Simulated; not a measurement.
# Y2P2Cl2, PBEsol: a self-consistent calculation at fixed positions

Program: an electronic-structure code (development build), plane waves with its own PAW datasets. The cell is a known structure type with other elements put in, at an estimated volume. It was generated, and needn't be a real material.

## Input

Lengths are in Å, energies in eV and positions fractional. Keys for the starting density, mixing and convergence are left out.

```yaml
crystal:
  lattice:
    - [4.095265, 0.0, 0.0]
    - [0.0, 4.095265, 0.0]
    - [0.0, 0.0, 6.921974]
  atoms:
    - { symbol: "Y", position: [0.0, 0.5, 0.18] }
    - { symbol: "Y", position: [0.5, 0.0, 0.82] }
    - { symbol: P, position: [0.0, 0.0, 0.0] }
    - { symbol: P, position: [0.5, 0.5, 0.0] }
    - { symbol: Cl, position: [0.0, 0.5, 0.64] }
    - { symbol: Cl, position: [0.5, 0.0, 0.36] }
kpoints:
  mp_grid: { grid: [5, 5, 3], shift: [0.5, 0.5, 0.0] }
magnetization:
  spin_polarized: false
scf:
  occupations: { method: fermi_dirac }
  lower_state_search: "off"
hamiltonian:
  pseudopotentials: { kind: paw }
  xc: pbesol
basis:
  ecutwfc: 420
```

## Result

- Free energy: -11195.9900 eV per cell, -1865.9983 eV per atom (its zero depends on the PAW datasets)
- Energy extrapolated to zero smearing: -11195.9636 eV per cell
- Valence electrons: 46
- k-points at the start of the run: 12
- Spin: not polarised

Electrons near each atom are the smooth valence density's integral over a sphere (radii in Å: Y 1.40, P 1.39, Cl 1.28). The spheres may overlap, only waves up to 11 Å⁻¹ are summed, and the values aren't ionic charges.

| Atom | Electrons |
|---|---|
| Y 1 | 9.43 |
| Y 2 | 9.43 |
| P 3 | 5.12 |
| P 4 | 5.12 |
| Cl 5 | 6.19 |
| Cl 6 | 6.19 |

Long-wave Fourier components of the smooth valence density, as its integral over the cell times exp(-iG·r), in electrons:

| h k l | d, Å | Re | Im |
|---|---|---|---|
| 0 0 1 | 6.922 | 8.40 | 0.00 |
| 0 1 1 | 3.525 | 0.00 | 4.64 |
| 0 1 -1 | 3.525 | 0.00 | -4.64 |
| 1 0 1 | 3.525 | 0.00 | -4.64 |
| 1 0 -1 | 3.525 | 0.00 | 4.64 |
| 0 0 2 | 3.461 | -4.46 | 0.00 |
| 1 1 0 | 2.896 | -13.3 | 0.00 |
| 1 -1 0 | 2.896 | -13.3 | 0.00 |
| 1 1 1 | 2.671 | 2.60 | 0.00 |
| 1 1 -1 | 2.671 | 2.60 | 0.00 |
| 1 -1 1 | 2.671 | 2.60 | 0.00 |
| 1 -1 -1 | 2.671 | 2.60 | 0.00 |
| 0 1 2 | 2.643 | 0.00 | 12.7 |
| 0 1 -2 | 2.643 | 0.00 | -12.7 |

This state isn't known to be the ground state.
